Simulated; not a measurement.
# Ca2W2O8, a composed functional: a self-consistent calculation at fixed positions

Program: an electronic-structure code (development build), plane waves with its own PAW datasets. The cell matches entry 9009627 of the Crystallography Open Database, at 1.032 times its volume per atom.

## Input

Lengths are in Å, energies in eV and positions fractional. Keys for the starting density, mixing and convergence are left out.

```yaml
crystal:
  lattice:
    - [0.0, 5.297793, 0.0]
    - [5.297793, 0.0, 0.0]
    - [2.648897, 2.648897, -5.746392]
  atoms:
    - { symbol: Ca, position: [0.875, 0.625, 0.75] }
    - { symbol: Ca, position: [0.125, 0.375, 0.25] }
    - { symbol: W, position: [0.375, 0.125, 0.75] }
    - { symbol: W, position: [0.625, 0.875, 0.25] }
    - { symbol: O, position: [0.2197, 0.3647, 0.5682] }
    - { symbol: O, position: [0.8647, 0.2121, 0.0682] }
    - { symbol: O, position: [0.7121, 0.0671, 0.5682] }
    - { symbol: O, position: [0.5671, 0.7197, 0.0682] }
    - { symbol: O, position: [0.7803, 0.6353, 0.4318] }
    - { symbol: O, position: [0.1353, 0.7879, 0.9318] }
    - { symbol: O, position: [0.2879, 0.9329, 0.4318] }
    - { symbol: O, position: [0.4329, 0.2803, 0.9318] }
kpoints:
  mp_grid: { grid: [4, 4, 3], shift: [0.0, 0.0, 0.5] }
magnetization:
  spin_polarized: false
scf:
  occupations: { method: fermi_dirac }
  lower_state_search: "off"
hamiltonian:
  pseudopotentials: { kind: paw }
  xc:
    exchange: { pbe: { weight: 1.0, kappa: 0.822, mu: 0.1706 } }
    correlation: lyp
basis:
  ecutwfc: 420
```

## Result

- Free energy: -28739.2588 eV per cell, -2394.9382 eV per atom (its zero depends on the PAW datasets)
- Energy extrapolated to zero smearing: -28739.2588 eV per cell
- Valence electrons: 96
- k-points at the start of the run: 26
- Spin: not polarised

Electrons near each atom are the smooth valence density's integral over a sphere (radii in Å: Ca 1.40, W 1.40, O 0.95). The spheres may overlap, only waves up to 11 Å⁻¹ are summed, and the values aren't ionic charges.

| Atom | Electrons |
|---|---|
| Ca 1 | 8.47 |
| Ca 2 | 8.47 |
| W 3 | 13.36 |
| W 4 | 13.36 |
| O 5 | 5.72 |
| O 6 | 5.72 |
| O 7 | 5.72 |
| O 8 | 5.72 |
| O 9 | 5.72 |
| O 10 | 5.72 |
| O 11 | 5.72 |
| O 12 | 5.72 |

Long-wave Fourier components of the smooth valence density, as its integral over the cell times exp(-iG·r), in electrons:

| h k l | d, Å | Re | Im |
|---|---|---|---|
| 0 1 1 | 4.811 | 7.07 | 0.00 |
| 1 0 1 | 4.811 | 7.07 | 0.00 |
| 0 1 0 | 4.811 | 7.07 | 0.00 |
| 1 0 0 | 4.811 | -7.07 | 0.00 |
| 1 1 0 | 3.138 | -26.7 | 0.00 |
| 1 1 2 | 3.138 | 26.7 | 0.00 |
| 1 -1 1 | 3.138 | 26.7 | 0.00 |
| 1 -1 -1 | 3.138 | -26.7 | 0.00 |
| 0 1 2 | 3.104 | -8.46 | 0.00 |
| 0 1 -1 | 3.104 | -8.46 | 0.00 |
| 1 0 2 | 3.104 | 8.46 | 0.00 |
| 1 0 -1 | 3.104 | -8.46 | 0.00 |
| 0 0 2 | 2.873 | -1.56 | 0.00 |
| 0 2 1 | 2.649 | 1.22 | 0.00 |

This state isn't known to be the ground state.
